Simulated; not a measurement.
# TiS, a composed functional: a self-consistent calculation at fixed positions

Program: an electronic-structure code (development build), plane waves with its own PAW datasets. The cell is a known structure type with other elements put in, at an estimated volume. It was generated, and needn't be a real material.

## Input

Lengths are in Å, energies in eV and positions fractional. Keys for the starting density, mixing and convergence are left out.

```yaml
crystal:
  lattice:
    - [0.0, 2.568671, 2.568671]
    - [2.568671, 0.0, 2.568671]
    - [2.568671, 2.568671, 0.0]
  atoms:
    - { symbol: Ti, position: [0.0, 0.0, 0.0] }
    - { symbol: S, position: [0.5, 0.5, 0.5] }
kpoints:
  mp_grid: { grid: [4, 4, 4], shift: [0, 0, 0] }
magnetization:
  spin_polarized: false
scf:
  occupations: { method: fermi_dirac }
hamiltonian:
  pseudopotentials: { kind: paw }
  xc:
    exchange: pbe
    correlation: pbe
    exx: { coeff: 0.479, omega: 0.338 }
basis:
  ecutwfc: 420
```

## Result

The hybrid ran on the mesh above. Its free energy and density were then corrected to a 6×6×6 mesh, by adding the change that a PBE run showed between the two meshes.

- Free energy: -3403.8524 eV per cell, -1701.9262 eV per atom (its zero depends on the PAW datasets)
- Valence electrons: 18
- k-points at the start of the run: 8
- Spin: not polarised

Electrons near each atom are the smooth valence density's integral over a sphere (radii in Å: Ti 1.40, S 1.32). The spheres may overlap, only waves up to 11 Å⁻¹ are summed, and the values aren't ionic charges.

| Atom | Electrons |
|---|---|
| Ti 1 | 10.70 |
| S 2 | 5.56 |

Long-wave Fourier components of the smooth valence density, as the integral over the cell of the density times exp(-iG·r), in electrons:

| h k l | d, Å | Re | Im |
|---|---|---|---|
| 0 1 0 | 2.966 | 4.53 | 0.00 |
| 1 0 0 | 2.966 | 4.53 | 0.00 |
| 1 1 1 | 2.966 | 4.53 | 0.00 |
| 0 0 1 | 2.966 | 4.53 | 0.00 |
| 0 1 1 | 2.569 | 8.13 | 0.00 |
| 1 0 1 | 2.569 | 8.13 | 0.00 |
| 1 1 0 | 2.569 | 8.13 | 0.00 |
| 1 -1 0 | 1.816 | 4.64 | 0.00 |
| 1 2 1 | 1.816 | 4.64 | 0.00 |
| 2 1 1 | 1.816 | 4.64 | 0.00 |
| 0 1 -1 | 1.816 | 4.64 | 0.00 |
| 1 0 -1 | 1.816 | 4.64 | 0.00 |
| 1 1 2 | 1.816 | 4.64 | 0.00 |
| 0 2 1 | 1.549 | 3.21 | 0.00 |

A later search on this cell and these settings reached a state 230 meV per atom lower, so the state above isn't the ground state.
